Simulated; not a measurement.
# P4AgPtSb2, PBE: a self-consistent calculation at fixed positions

Program: an electronic-structure code (development build), plane waves with its own PAW datasets. The cell is a crystal's, with a point defect. It was generated, and needn't be a real material.

## Input

Lengths are in Å, energies in eV and positions fractional. Keys for the starting density, mixing and convergence are left out.

```yaml
crystal:
  lattice:
    - [5.976965, 3.347272, 0.155305]
    - [-1.954072, 3.281022, -0.150017]
    - [-1.723898, 0.943686, 6.055368]
  atoms:
    - { symbol: P, position: [0.135509, 0.601642, 0.736923] }
    - { symbol: P, position: [0.634444, 0.139827, 0.752441] }
    - { symbol: P, position: [0.364735, 0.878425, 0.245304] }
    - { symbol: P, position: [0.878307, 0.38352, 0.259383] }
    - { symbol: Ag, position: [0.246997, 0.267257, 0.483989] }
    - { symbol: Pt, position: [0.7528, 0.76604, 0.489161] }
    - { symbol: Sb, position: [0.000803, 0.038188, 0.991763] }
    - { symbol: Sb, position: [0.519547, 0.506184, 0.014474] }
kpoints:
  mp_grid: { grid: [3, 5, 3], shift: [0.0, 0.5, 0.5] }
magnetization:
  spin_polarized: false
scf:
  occupations: { method: fermi_dirac }
  lower_state_search: "off"
hamiltonian:
  pseudopotentials: { kind: paw }
  xc: pbe
basis:
  ecutwfc: 420
```

## Result

- Free energy: -36103.7362 eV per cell, -4512.9670 eV per atom (its zero depends on the PAW datasets)
- Energy extrapolated to zero smearing: -36103.6778 eV per cell
- Valence electrons: 87
- k-points at the start of the run: 23
- Spin: not polarised

Electrons near each atom are the smooth valence density's integral over a sphere (radii in Å: P 1.39, Ag 1.40, Pt 1.40, Sb 1.40). The spheres may overlap, only waves up to 11 Å⁻¹ are summed, and the values aren't ionic charges.

| Atom | Electrons |
|---|---|
| P 1 | 4.38 |
| P 2 | 4.39 |
| P 3 | 4.43 |
| P 4 | 4.48 |
| Ag 5 | 18.09 |
| Pt 6 | 16.77 |
| Sb 7 | 13.06 |
| Sb 8 | 13.06 |

Long-wave Fourier components of the smooth valence density, as its integral over the cell times exp(-iG·r), in electrons:

| h k l | d, Å | Re | Im |
|---|---|---|---|
| 1 0 0 | 6.782 | 0.94 | 0.10 |
| 0 0 1 | 6.137 | -7.51 | -3.28 |
| 1 0 -1 | 4.904 | -0.19 | 1.28 |
| 1 0 1 | 4.264 | -1.43 | 4.06 |
| 0 1 0 | 3.721 | -1.02 | -3.94 |
| 0 1 1 | 3.560 | 0.44 | 0.68 |
| 2 0 0 | 3.391 | -7.33 | -2.51 |
| 1 1 0 | 3.269 | -6.35 | -1.23 |
| 1 -1 -1 | 3.256 | -5.52 | 1.14 |
| 1 -1 0 | 3.255 | 35.1 | 4.19 |
| 2 0 -1 | 3.161 | 34.8 | -3.60 |
| 0 0 2 | 3.069 | 34.0 | 3.25 |
| 1 1 1 | 3.058 | 34.1 | -4.26 |
| 1 0 -2 | 2.955 | -0.26 | -3.03 |

This state isn't known to be the ground state.
